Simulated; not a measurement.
# Ni3F, PBEsol: a self-consistent calculation at fixed positions

Program: an electronic-structure code (development build), plane waves with its own PAW datasets. The cell is a known structure type with other elements put in, at an estimated volume. It was generated, and needn't be a real material.

## Input

Lengths are in Å, energies in eV and positions fractional. Keys for the starting density, mixing and convergence are left out.

```yaml
crystal:
  lattice:
    - [3.71235289, 0.0, 0.0]
    - [0.0, 3.71235289, 0.0]
    - [0.0, 0.0, 3.71235289]
  atoms:
    - { symbol: Ni, position: [0.5, 0.0, 0.0], spin: 2, spin_axis: [0.0, 0.0, 1.0] }
    - { symbol: Ni, position: [0.0, 0.5, 0.0], spin: 2, spin_axis: [0.0, 0.0, 1.0] }
    - { symbol: Ni, position: [0.0, 0.0, 0.5], spin: 2, spin_axis: [0.0, 0.0, 1.0] }
    - { symbol: F, position: [0.0, 0.0, 0.0] }
kpoints:
  mp_grid: { grid: [5, 5, 5], shift: [0.0, 0.0, 0.0] }
magnetization:
  noncollinear: true
  spin_orbit: false
scf:
  occupations: { method: fermi_dirac }
hamiltonian:
  pseudopotentials: { kind: paw }
  xc: pbesol
basis:
  ecutwfc: 420
```

## Result

- Free energy: -18208.3191 eV per cell, -4552.0798 eV per atom (its zero depends on the PAW datasets)
- Energy extrapolated to zero smearing: -18208.2192 eV per cell
- Valence electrons: 61
- k-points at the start of the run: 10
- Spin: spinor wavefunctions
- Total spin moment of the cell: about (0.0, 0.0, 1.4) μB

Electrons near each atom are the smooth valence density's integral over a sphere (radii in Å: Ni 1.38, F 0.96). The spheres may overlap, only waves up to 11 Å⁻¹ are summed, and the values aren't ionic charges. The spin moments are the program's own, under a smooth weight round each atom that overlaps its neighbours', so an atom can show some of a neighbour's spin and they needn't add up to the total.

| Atom | Electrons | Spin moment (x, y, z), μB |
|---|---|---|
| Ni 1 | 18.03 | 0.00, 0.00, 0.49 |
| Ni 2 | 18.03 | 0.00, 0.00, 0.49 |
| Ni 3 | 18.03 | 0.00, 0.00, 0.49 |
| F 4 | 6.97 | 0.00, 0.00, 0.23 |

Long-wave Fourier components of the smooth valence density, as its integral over the cell times exp(-iG·r), in electrons:

| h k l | d, Å | Re | Im |
|---|---|---|---|
| 0 0 1 | 3.712 | 20.4 | 0.00 |
| 0 1 0 | 3.712 | 20.4 | 0.00 |
| 1 0 0 | 3.712 | 20.4 | 0.00 |
| 0 1 1 | 2.625 | -7.89 | 0.00 |
| 0 1 -1 | 2.625 | -7.89 | 0.00 |
| 1 0 1 | 2.625 | -7.89 | 0.00 |
| 1 0 -1 | 2.625 | -7.89 | 0.00 |
| 1 1 0 | 2.625 | -7.89 | 0.00 |
| 1 -1 0 | 2.625 | -7.89 | 0.00 |
| 1 1 1 | 2.143 | -29.2 | 0.00 |
| 1 1 -1 | 2.143 | -29.2 | 0.00 |
| 1 -1 1 | 2.143 | -29.2 | 0.00 |
| 1 -1 -1 | 2.143 | -29.2 | 0.00 |
| 0 0 2 | 1.856 | 33.3 | 0.00 |

This state isn't known to be the ground state.
